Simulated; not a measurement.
# Sr2GaTaO6, r2SCAN: a self-consistent calculation at fixed positions

Program: an electronic-structure code (development build), plane waves with its own PAW datasets. The cell is strained, with displaced atoms. It was generated, and needn't be a real material.

## Input

Lengths are in Å, energies in eV and positions fractional. Keys for the starting density, mixing and convergence are left out.

```yaml
crystal:
  lattice:
    - [0.041707, 5.663986, 0.037969]
    - [5.602225, 0.041707, -0.007848]
    - [2.827522, 2.825964, -3.905155]
  atoms:
    - { symbol: Sr, position: [0.745819, 0.256496, 0.497811] }
    - { symbol: Sr, position: [0.246093, 0.76685, 0.493979] }
    - { symbol: Ga, position: [0.012523, 0.986339, 0.996244] }
    - { symbol: Ta, position: [0.497822, 0.494627, 0.003636] }
    - { symbol: O, position: [0.261772, 0.253765, 0.511627] }
    - { symbol: O, position: [0.760984, 0.760062, 0.487093] }
    - { symbol: O, position: [0.228259, 0.269995, 0.994758] }
    - { symbol: O, position: [0.275846, 0.772547, 0.998383] }
    - { symbol: O, position: [0.768735, 0.743424, 0.001393] }
    - { symbol: O, position: [0.734205, 0.243692, 0.995813] }
kpoints:
  mp_grid: { grid: [4, 4, 5], shift: [0.0, 0.5, 0.5] }
magnetization:
  spin_polarized: false
scf:
  occupations: { method: fermi_dirac }
  lower_state_search: "off"
hamiltonian:
  pseudopotentials: { kind: paw }
  xc: r2scan
basis:
  ecutwfc: 500
```

## Result

- Free energy: -24270.8862 eV per cell, -2427.0886 eV per atom (its zero depends on the PAW datasets)
- Energy extrapolated to zero smearing: -24270.8862 eV per cell
- Valence electrons: 82
- k-points at the start of the run: 40
- Spin: not polarised

Electrons near each atom are the smooth valence density's integral over a sphere (radii in Å: Sr 1.40, Ga 1.40, Ta 1.40, O 0.95). The spheres may overlap, only waves up to 11 Å⁻¹ are summed, and the values aren't ionic charges.

| Atom | Electrons |
|---|---|
| Sr 1 | 8.02 |
| Sr 2 | 8.03 |
| Ga 3 | 13.09 |
| Ta 4 | 11.79 |
| O 5 | 5.81 |
| O 6 | 5.79 |
| O 7 | 5.77 |
| O 8 | 5.82 |
| O 9 | 5.78 |
| O 10 | 5.79 |

Long-wave Fourier components of the smooth valence density, as its integral over the cell times exp(-iG·r), in electrons:

| h k l | d, Å | Re | Im |
|---|---|---|---|
| 1 0 0 | 4.621 | 1.40 | -0.87 |
| 0 1 1 | 4.564 | 2.21 | 1.03 |
| 1 0 1 | 4.561 | 2.34 | -0.51 |
| 0 1 0 | 4.551 | 2.24 | 0.57 |
| 1 1 1 | 4.012 | 16.3 | -0.80 |
| 1 -1 0 | 3.953 | 16.3 | -3.02 |
| 0 0 1 | 3.920 | 16.6 | 0.01 |
| 2 0 1 | 2.832 | 15.0 | -1.56 |
| 1 1 0 | 2.814 | 14.2 | 0.54 |
| 0 2 1 | 2.801 | 14.4 | 1.58 |
| 1 -1 -1 | 2.800 | 14.0 | -0.39 |
| 1 1 2 | 2.793 | 14.2 | 1.13 |
| 1 -1 1 | 2.768 | 13.8 | -0.02 |
| 2 1 1 | 2.426 | -1.41 | -0.24 |

This state isn't known to be the ground state.
